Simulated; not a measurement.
# Pb2Se2Te8, r2SCAN: a self-consistent calculation at fixed positions

Program: an electronic-structure code (development build), plane waves with its own PAW datasets. The cell is a known structure type with other elements put in, at an estimated volume. It was generated, and needn't be a real material.

## Input

Lengths are in Å, energies in eV and positions fractional. Keys for the starting density, mixing and convergence are left out.

```yaml
crystal:
  lattice:
    - [0.0, 7.229523, 0.0]
    - [7.229523, 0.0, 0.0]
    - [3.614762, 3.614762, -7.999219]
  atoms:
    - { symbol: Pb, position: [0.5, 0.5, 0.0] }
    - { symbol: Pb, position: [0.25, 0.75, 0.5] }
    - { symbol: Se, position: [0.0, 0.0, 0.0] }
    - { symbol: Se, position: [0.75, 0.25, 0.5] }
    - { symbol: Te, position: [0.1843, 0.3343, 0.8588] }
    - { symbol: Te, position: [0.0843, 0.2069, 0.3588] }
    - { symbol: Te, position: [0.9569, 0.8069, 0.8588] }
    - { symbol: Te, position: [0.5569, 0.4343, 0.3588] }
    - { symbol: Te, position: [0.5657, 0.9157, 0.6412] }
    - { symbol: Te, position: [0.6657, 0.0431, 0.1412] }
    - { symbol: Te, position: [0.7931, 0.4431, 0.6412] }
    - { symbol: Te, position: [0.1931, 0.8157, 0.1412] }
kpoints:
  mp_grid: { grid: [3, 3, 3], shift: [0.0, 0.0, 0.5] }
magnetization:
  spin_polarized: false
scf:
  occupations: { method: gaussian, width: 0.0297 }
  lower_state_search: "off"
hamiltonian:
  pseudopotentials: { kind: paw }
  xc: r2scan
basis:
  ecutwfc: 500
```

## Result

- Free energy: -90748.8509 eV per cell, -7562.4042 eV per atom (its zero depends on the PAW datasets)
- Energy extrapolated to zero smearing: -90748.8460 eV per cell
- Valence electrons: 188
- k-points at the start of the run: 6
- Spin: not polarised

Electrons near each atom are the smooth valence density's integral over a sphere (radii in Å: Pb 1.40, Se 1.40, Te 1.40). The spheres may overlap, only waves up to 11 Å⁻¹ are summed, and the values aren't ionic charges.

| Atom | Electrons |
|---|---|
| Pb 1 | 11.79 |
| Pb 2 | 11.79 |
| Se 3 | 15.65 |
| Se 4 | 15.65 |
| Te 5 | 14.15 |
| Te 6 | 14.15 |
| Te 7 | 14.15 |
| Te 8 | 14.15 |
| Te 9 | 14.15 |
| Te 10 | 14.15 |
| Te 11 | 14.15 |
| Te 12 | 14.15 |

Long-wave Fourier components of the smooth valence density, as its integral over the cell times exp(-iG·r), in electrons:

| h k l | d, Å | Re | Im |
|---|---|---|---|
| 0 1 0 | 6.588 | 9.44 | -9.44 |
| 0 1 1 | 6.588 | 9.44 | 9.44 |
| 1 0 0 | 6.588 | 9.44 | 9.44 |
| 1 0 1 | 6.588 | 9.44 | -9.44 |
| 1 1 0 | 4.308 | 41.2 | 0.00 |
| 1 1 2 | 4.308 | 41.2 | 0.00 |
| 1 -1 1 | 4.308 | 41.2 | 0.00 |
| 1 -1 -1 | 4.308 | 41.2 | 0.00 |
| 0 1 2 | 4.292 | 26.2 | -26.2 |
| 0 1 -1 | 4.292 | 26.2 | 26.2 |
| 1 0 2 | 4.292 | 26.2 | 26.2 |
| 1 0 -1 | 4.292 | 26.2 | -26.2 |
| 0 0 2 | 4.000 | 25.3 | 0.00 |
| 0 2 1 | 3.615 | 4.66 | 0.00 |

This state isn't known to be the ground state.
